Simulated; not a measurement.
# Cl4Bi2Ag2S2, PBE: a self-consistent calculation at fixed positions

Program: an electronic-structure code (development build), plane waves with its own PAW datasets. The cell is a slab in vacuum. It was generated, and needn't be a real material.

## Input

Lengths are in Å, energies in eV and positions fractional. Keys for the starting density, mixing and convergence are left out.

```yaml
crystal:
  lattice:
    - [4.073026, 0.0, 0.0]
    - [2.111707, 11.494282, 0.0]
    - [0.0, 0.0, 17.938597]
  atoms:
    - { symbol: Cl, position: [0.604863, 0.692713, 0.219045] }
    - { symbol: Cl, position: [0.865379, 0.115997, 0.184572] }
    - { symbol: Cl, position: [0.965576, 0.90935, 0.306221] }
    - { symbol: Cl, position: [0.326871, 0.090085, 0.022082] }
    - { symbol: Bi, position: [0.464522, 0.931247, 0.156179] }
    - { symbol: Bi, position: [0.771392, 0.314937, 0.037152] }
    - { symbol: Ag, position: [0.133558, 0.621531, 0.108422] }
    - { symbol: Ag, position: [0.301161, 0.293785, 0.253897] }
    - { symbol: S, position: [0.982971, 0.824893, 0.080117] }
    - { symbol: S, position: [0.193001, 0.396313, 0.138085] }
kpoints:
  mp_grid: { grid: [5, 2, 1], shift: [0.5, 0.5, 0.0] }
magnetization:
  spin_polarized: false
scf:
  occupations: { method: fermi_dirac }
  lower_state_search: "off"
hamiltonian:
  pseudopotentials: { kind: paw }
  xc: pbe
basis:
  ecutwfc: 420
```

## Result

- Free energy: -46097.4974 eV per cell, -4609.7497 eV per atom (its zero depends on the PAW datasets)
- Energy extrapolated to zero smearing: -46097.3837 eV per cell
- Valence electrons: 108
- k-points at the start of the run: 5
- Spin: not polarised

Electrons near each atom are the smooth valence density's integral over a sphere (radii in Å: Cl 1.28, Bi 1.40, Ag 1.40, S 1.32). The spheres may overlap, only waves up to 11 Å⁻¹ are summed, and the values aren't ionic charges.

| Atom | Electrons |
|---|---|
| Cl 1 | 6.08 |
| Cl 2 | 6.13 |
| Cl 3 | 6.03 |
| Cl 4 | 6.08 |
| Bi 5 | 12.49 |
| Bi 6 | 12.50 |
| Ag 7 | 17.89 |
| Ag 8 | 17.81 |
| S 9 | 5.24 |
| S 10 | 5.18 |

Long-wave Fourier components of the smooth valence density, as its integral over the cell times exp(-iG·r), in electrons:

| h k l | d, Å | Re | Im |
|---|---|---|---|
| 0 0 1 | 17.939 | 53.8 | -73.9 |
| 0 1 0 | 11.494 | 1.27 | -8.16 |
| 0 1 1 | 9.678 | -6.67 | -4.19 |
| 0 1 -1 | 9.678 | -1.14 | -0.04 |
| 0 0 2 | 8.969 | -14.4 | -50.3 |
| 0 1 2 | 7.071 | 3.93 | 6.44 |
| 0 1 -2 | 7.071 | -13.8 | -4.08 |
| 0 0 3 | 5.979 | -11.3 | -8.53 |
| 0 2 0 | 5.747 | -14.2 | 8.64 |
| 0 2 1 | 5.473 | 4.68 | 7.11 |
| 0 2 -1 | 5.473 | -11.5 | -14.0 |
| 0 1 3 | 5.305 | 16.8 | -8.87 |
| 0 1 -3 | 5.305 | -16.2 | -22.8 |
| 0 2 2 | 4.839 | -0.79 | -9.19 |

This state isn't known to be the ground state.
